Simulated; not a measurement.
# BO6Ba2, r2SCAN: a self-consistent calculation at fixed positions

Program: an electronic-structure code (development build), plane waves with its own PAW datasets. The cell is a crystal's, with a point defect. It was generated, and needn't be a real material.

## Input

Lengths are in Å, energies in eV and positions fractional. Keys for the starting density, mixing and convergence are left out.

```yaml
crystal:
  lattice:
    - [0.11783, 4.335399, 4.236398]
    - [4.158897, 0.206039, 4.148189]
    - [4.238178, 4.326472, 0.126757]
  atoms:
    - { symbol: B, position: [0.00299, 8.6e-05, 0.99052] }
    - { symbol: O, position: [0.753927, 0.246453, 0.242932] }
    - { symbol: O, position: [0.230844, 0.775093, 0.220866] }
    - { symbol: O, position: [0.213554, 0.777153, 0.75709] }
    - { symbol: O, position: [0.776276, 0.22742, 0.750378] }
    - { symbol: O, position: [0.231154, 0.230697, 0.784795] }
    - { symbol: O, position: [0.773552, 0.753885, 0.217434] }
    - { symbol: Ba, position: [0.237052, 0.278122, 0.221479] }
    - { symbol: Ba, position: [0.728553, 0.761644, 0.773722] }
kpoints:
  mp_grid: { grid: [4, 4, 4], shift: [0.5, 0.0, 0.0] }
magnetization:
  spin_polarized: false
scf:
  occupations: { method: fermi_dirac }
  lower_state_search: "off"
hamiltonian:
  pseudopotentials: { kind: paw }
  xc: r2scan
total_charge: -1
basis:
  ecutwfc: 500
```

## Result

- Free energy: -15483.9231 eV per cell, -1720.4359 eV per atom (its zero depends on the PAW datasets)
- Energy extrapolated to zero smearing: -15483.6983 eV per cell
- Valence electrons: 60
- k-points at the start of the run: 32
- Spin: not polarised

Electrons near each atom are the smooth valence density's integral over a sphere (radii in Å: B 1.15, O 0.95, Ba 1.40). The spheres may overlap, only waves up to 11 Å⁻¹ are summed, and the values aren't ionic charges.

| Atom | Electrons |
|---|---|
| B 1 | 2.27 |
| O 2 | 5.41 |
| O 3 | 5.45 |
| O 4 | 5.45 |
| O 5 | 5.44 |
| O 6 | 5.45 |
| O 7 | 5.44 |
| Ba 8 | 7.37 |
| Ba 9 | 7.37 |

Long-wave Fourier components of the smooth valence density, as its integral over the cell times exp(-iG·r), in electrons:

| h k l | d, Å | Re | Im |
|---|---|---|---|
| 1 1 1 | 4.980 | 1.82 | 0.13 |
| 1 0 0 | 4.798 | 5.90 | 0.01 |
| 0 0 1 | 4.784 | 7.65 | 0.21 |
| 0 1 0 | 4.666 | 4.63 | 0.03 |
| 1 0 1 | 4.220 | 1.58 | -1.12 |
| 0 1 1 | 4.136 | 1.44 | 3.32 |
| 1 1 0 | 4.125 | 1.60 | -0.22 |
| 2 1 1 | 3.028 | -0.74 | 1.49 |
| 1 1 2 | 3.026 | -1.02 | -1.21 |
| 1 2 1 | 2.932 | -1.12 | -0.59 |
| 1 0 -1 | 2.910 | -0.82 | -1.29 |
| 1 -1 0 | 2.887 | -0.91 | -0.47 |
| 0 1 -1 | 2.877 | -1.05 | -1.19 |
| 2 1 2 | 2.608 | -1.84 | -0.19 |

This state isn't known to be the ground state.
